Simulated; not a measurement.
# SbNiMn, PBE: a self-consistent calculation at fixed positions

Program: an electronic-structure code (development build), plane waves with its own PAW datasets. The cell is a known structure type with other elements put in, at an estimated volume, with no exact symmetry. It was generated, and needn't be a real material.

## Input

Lengths are in Å, energies in eV and positions fractional. Keys for the starting density, mixing and convergence are left out.

```yaml
crystal:
  lattice:
    - [0.033227, 3.005314, 2.961205]
    - [2.886679, 0.029992, 2.96444]
    - [2.963203, 3.085074, -0.046533]
  atoms:
    - { symbol: Sb, position: [0.031652, 0.991983, 0.994129] }
    - { symbol: Ni, position: [0.460447, 0.522563, 0.496601], spin: 1.83, spin_axis: [-0.32214, 0.68238, -0.65618] }
    - { symbol: Mn, position: [0.276092, 0.264201, 0.208042], spin: 4.12, spin_axis: [-0.22683, -0.95261, -0.20268] }
kpoints:
  mp_grid: { grid: [5, 5, 5], shift: [0.0, 0.5, 0.5] }
magnetization:
  noncollinear: true
  spin_orbit: false
scf:
  occupations: { method: fermi_dirac, width: 0.0255 }
hamiltonian:
  pseudopotentials: { kind: paw }
  xc: pbe
basis:
  ecutwfc: 420
```

## Result

The moments were held by a constraint that the input above leaves out: spin_locking {"lock_directions": true}.

- Free energy: -16222.4491 eV per cell, -5407.4830 eV per atom (its zero depends on the PAW datasets)
- Energy extrapolated to zero smearing: -16222.4470 eV per cell
- Valence electrons: 48
- k-points at the start of the run: 63
- Spin: spinor wavefunctions
- Total spin moment of the cell: about (-0.7, -2.7, -0.6) μB

Electrons near each atom are the smooth valence density's integral over a sphere (radii in Å: Sb 1.40, Ni 1.38, Mn 1.40). The spheres may overlap, only waves up to 11 Å⁻¹ are summed, and the values aren't ionic charges. The spin moments are the program's own, under a smooth weight round each atom that overlaps its neighbours', so an atom can show some of a neighbour's spin and they needn't add up to the total.

| Atom | Electrons | Spin moment (x, y, z), μB |
|---|---|---|
| Sb 1 | 13.31 | 0.01, 0.03, 0.01 |
| Ni 2 | 17.54 | -0.01, -0.04, -0.01 |
| Mn 3 | 14.72 | -0.61, -2.57, -0.55 |

Long-wave Fourier components of the smooth valence density, as its integral over the cell times exp(-iG·r), in electrons:

| h k l | d, Å | Re | Im |
|---|---|---|---|
| 0 0 1 | 3.512 | -1.61 | -10.9 |
| 1 1 1 | 3.440 | -4.68 | 8.26 |
| 0 1 0 | 3.392 | -5.50 | -8.55 |
| 1 0 0 | 3.389 | -6.21 | -16.4 |
| 1 0 1 | 3.028 | 11.6 | 1.16 |
| 1 1 0 | 2.986 | 12.2 | 2.77 |
| 0 1 1 | 2.907 | 11.9 | -2.66 |
| 0 1 -1 | 2.143 | 24.8 | -4.49 |
| 1 1 2 | 2.137 | 24.9 | 3.34 |
| 2 1 1 | 2.109 | 23.9 | 0.92 |
| 1 0 -1 | 2.098 | 23.8 | -2.27 |
| 1 2 1 | 2.068 | 24.5 | -1.13 |
| 1 -1 0 | 2.059 | 23.5 | 2.02 |
| 1 0 2 | 1.847 | -6.56 | 2.90 |
